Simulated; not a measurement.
# FeSnCu2S4, PBE: a self-consistent calculation at fixed positions

Program: an electronic-structure code (development build), plane waves with its own PAW datasets. The cell is strained, with displaced atoms. It was generated, and needn't be a real material.

## Input

Lengths are in Å, energies in eV and positions fractional. Keys for the starting density, mixing and convergence are left out.

```yaml
crystal:
  lattice:
    - [-0.017624, 5.490592, -0.025289]
    - [5.537848, -0.017624, -0.014489]
    - [2.774342, 2.761322, -5.297574]
  atoms:
    - { symbol: Fe, position: [0.008817, 0.030737, 0.996155] }
    - { symbol: Sn, position: [0.552731, 0.518067, 0.958344] }
    - { symbol: Cu, position: [0.228698, 0.764098, 0.469709] }
    - { symbol: Cu, position: [0.755635, 0.228513, 0.539595] }
    - { symbol: S, position: [0.381661, 0.370402, 0.715014] }
    - { symbol: S, position: [0.678368, 0.118658, 0.227439] }
    - { symbol: S, position: [0.876243, 0.870278, 0.736765] }
    - { symbol: S, position: [0.088543, 0.622362, 0.287953] }
kpoints:
  mp_grid: { grid: [4, 4, 4], shift: [0.0, 0.5, 0.0] }
magnetization:
  spin_polarized: false
scf:
  occupations: { method: fermi_dirac }
  lower_state_search: "off"
hamiltonian:
  pseudopotentials: { kind: paw }
  xc: pbe
basis:
  ecutwfc: 420
```

## Result

- Free energy: -27363.0478 eV per cell, -3420.3810 eV per atom (its zero depends on the PAW datasets)
- Energy extrapolated to zero smearing: -27362.9097 eV per cell
- Valence electrons: 92
- k-points at the start of the run: 32
- Spin: not polarised

Electrons near each atom are the smooth valence density's integral over a sphere (radii in Å: Fe 1.40, Sn 1.40, Cu 1.40, S 1.32). The spheres may overlap, only waves up to 11 Å⁻¹ are summed, and the values aren't ionic charges.

| Atom | Electrons |
|---|---|
| Fe 1 | 15.83 |
| Sn 2 | 12.48 |
| Cu 3 | 18.82 |
| Cu 4 | 18.86 |
| S 5 | 5.44 |
| S 6 | 5.51 |
| S 7 | 5.75 |
| S 8 | 5.48 |

Long-wave Fourier components of the smooth valence density, as the integral over the cell of the density times exp(-iG·r), in electrons:

| h k l | d, Å | Re | Im |
|---|---|---|---|
| 0 0 1 | 5.277 | -10.4 | 4.22 |
| 0 1 1 | 4.915 | 8.10 | -4.79 |
| 0 1 0 | 4.893 | 6.58 | -1.28 |
| 1 0 1 | 4.889 | -6.45 | -0.18 |
| 1 0 0 | 4.852 | 8.11 | 4.64 |
| 1 -1 0 | 3.912 | -8.81 | -0.93 |
| 1 1 1 | 3.886 | -9.28 | -7.72 |
| 1 -1 1 | 3.147 | 47.3 | 13.4 |
| 1 1 2 | 3.145 | 48.1 | -12.2 |
| 1 -1 -1 | 3.138 | 47.4 | -11.3 |
| 1 1 0 | 3.114 | 48.3 | 6.69 |
| 0 1 2 | 2.977 | -7.60 | -5.61 |
| 1 0 2 | 2.975 | 17.9 | -1.19 |
| 0 1 -1 | 2.962 | -4.76 | -0.44 |

This state isn't known to be the ground state. Spin polarisation was switched off, and a magnetic state may lie much lower.
